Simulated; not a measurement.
# Bi4As2S4, r2SCAN: a self-consistent calculation at fixed positions

Program: an electronic-structure code (development build), plane waves with its own PAW datasets. The cell is a known structure type with other elements put in, at an estimated volume. It was generated, and needn't be a real material.

## Input

Lengths are in Å, energies in eV and positions fractional. Keys for the starting density, mixing and convergence are left out.

```yaml
crystal:
  lattice:
    - [0.0, 4.063896, 0.0]
    - [5.517414, -2.031948, 0.0]
    - [-0.04841, 2.031948, -11.595952]
  atoms:
    - { symbol: Bi, position: [0.9548, 0.7341, 0.8245] }
    - { symbol: Bi, position: [0.0452, 0.2659, 0.1755] }
    - { symbol: Bi, position: [0.8119, 0.2259, 0.6021] }
    - { symbol: Bi, position: [0.1881, 0.7741, 0.3979] }
    - { symbol: As, position: [0.3942, 0.7728, 0.9844] }
    - { symbol: As, position: [0.6058, 0.2272, 0.0156] }
    - { symbol: S, position: [0.2114, 0.1852, 0.7624] }
    - { symbol: S, position: [0.7886, 0.8148, 0.2376] }
    - { symbol: S, position: [0.5937, 0.779, 0.5916] }
    - { symbol: S, position: [0.4063, 0.221, 0.4084] }
kpoints:
  mp_grid: { grid: [5, 3, 2], shift: [0.5, 0.5, 0.0] }
magnetization:
  spin_polarized: false
scf:
  occupations: { method: fermi_dirac, width: 0.0905 }
  lower_state_search: "off"
hamiltonian:
  pseudopotentials: { kind: paw }
  xc: r2scan
basis:
  ecutwfc: 500
```

## Result

- Free energy: -62999.1352 eV per cell, -6299.9135 eV per atom (its zero depends on the PAW datasets)
- Energy extrapolated to zero smearing: -62999.1344 eV per cell
- Valence electrons: 114
- k-points at the start of the run: 16
- Spin: not polarised

Electrons near each atom are the smooth valence density's integral over a sphere (radii in Å: Bi 1.40, As 1.40, S 1.32). The spheres may overlap, only waves up to 11 Å⁻¹ are summed, and the values aren't ionic charges.

| Atom | Electrons |
|---|---|
| Bi 1 | 12.77 |
| Bi 2 | 12.77 |
| Bi 3 | 12.68 |
| Bi 4 | 12.68 |
| As 5 | 13.97 |
| As 6 | 13.97 |
| S 7 | 5.28 |
| S 8 | 5.28 |
| S 9 | 5.31 |
| S 10 | 5.31 |

Long-wave Fourier components of the smooth valence density, as its integral over the cell times exp(-iG·r), in electrons:

| h k l | d, Å | Re | Im |
|---|---|---|---|
| 0 0 1 | 11.596 | 10.3 | 0.00 |
| 0 0 2 | 5.798 | 12.8 | 0.00 |
| 0 1 0 | 5.517 | 10.4 | 0.00 |
| 0 1 -1 | 4.990 | 4.67 | 0.00 |
| 0 1 1 | 4.974 | -7.28 | 0.00 |
| 0 1 -2 | 4.005 | 34.6 | 0.00 |
| 0 1 2 | 3.989 | -28.6 | 0.00 |
| 0 0 3 | 3.865 | 8.94 | 0.00 |
| 1 0 0 | 3.764 | 3.59 | 0.00 |
| 1 -1 1 | 3.764 | 3.59 | 0.00 |
| 1 0 1 | 3.762 | -19.5 | 0.00 |
| 1 -1 0 | 3.762 | -19.5 | 0.00 |
| 1 0 -1 | 3.422 | -1.45 | 0.00 |
| 1 -1 2 | 3.422 | -1.45 | 0.00 |

This state isn't known to be the ground state.
